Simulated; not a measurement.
# Br3NLi6, r2SCAN: a self-consistent calculation at fixed positions

Program: an electronic-structure code (development build), plane waves with its own PAW datasets. The cell matches entry 4004099 of the Crystallography Open Database, at 1.033 times its volume per atom.

## Input

Lengths are in Å, energies in eV and positions fractional. Keys for the starting density, mixing and convergence are left out.

```yaml
crystal:
  lattice:
    - [0.0, 4.510628, 4.510628]
    - [4.510628, 0.0, 4.510628]
    - [4.510628, 4.510628, 0.0]
  atoms:
    - { symbol: Br, position: [0.0, 0.0, 0.0] }
    - { symbol: Br, position: [0.75, 0.75, 0.75] }
    - { symbol: Br, position: [0.25, 0.25, 0.25] }
    - { symbol: "N", position: [0.5, 0.5, 0.5] }
    - { symbol: Li, position: [0.3176, 0.6824, 0.3176] }
    - { symbol: Li, position: [0.3176, 0.6824, 0.6824] }
    - { symbol: Li, position: [0.6824, 0.3176, 0.6824] }
    - { symbol: Li, position: [0.6824, 0.3176, 0.3176] }
    - { symbol: Li, position: [0.3176, 0.3176, 0.6824] }
    - { symbol: Li, position: [0.6824, 0.6824, 0.3176] }
kpoints:
  mp_grid: { grid: [4, 4, 4], shift: [0.0, 0.0, 0.0] }
magnetization:
  spin_polarized: false
scf:
  occupations: { method: fermi_dirac }
  lower_state_search: "off"
hamiltonian:
  pseudopotentials: { kind: paw }
  xc: r2scan
basis:
  ecutwfc: 500
```

## Result

- Free energy: -10003.5153 eV per cell, -1000.3515 eV per atom (its zero depends on the PAW datasets)
- Energy extrapolated to zero smearing: -10003.5153 eV per cell
- Valence electrons: 44
- k-points at the start of the run: 8
- Spin: not polarised

Electrons near each atom are the smooth valence density's integral over a sphere (radii in Å: Br 1.40, N 1.02, Li 1.40). The spheres may overlap, only waves up to 11 Å⁻¹ are summed, and the values aren't ionic charges.

| Atom | Electrons |
|---|---|
| Br 1 | 6.12 |
| Br 2 | 6.08 |
| Br 3 | 6.08 |
| N 4 | 5.30 |
| Li 5 | 3.67 |
| Li 6 | 3.67 |
| Li 7 | 3.67 |
| Li 8 | 3.67 |
| Li 9 | 3.67 |
| Li 10 | 3.67 |

Long-wave Fourier components of the smooth valence density, as its integral over the cell times exp(-iG·r), in electrons:

| h k l | d, Å | Re | Im |
|---|---|---|---|
| 0 0 1 | 5.208 | -5.42 | 0.00 |
| 0 1 0 | 5.208 | -5.42 | 0.00 |
| 1 0 0 | 5.208 | -5.42 | 0.00 |
| 1 1 1 | 5.208 | -5.42 | 0.00 |
| 0 1 1 | 4.511 | 5.91 | 0.00 |
| 1 0 1 | 4.511 | 5.91 | 0.00 |
| 1 1 0 | 4.511 | 5.91 | 0.00 |
| 0 1 -1 | 3.189 | 12.6 | 0.00 |
| 1 0 -1 | 3.189 | 12.6 | 0.00 |
| 1 1 2 | 3.189 | 12.6 | 0.00 |
| 1 2 1 | 3.189 | 12.6 | 0.00 |
| 1 -1 0 | 3.189 | 12.6 | 0.00 |
| 2 1 1 | 3.189 | 12.6 | 0.00 |
| 0 1 2 | 2.720 | -0.71 | 0.00 |

This state isn't known to be the ground state.
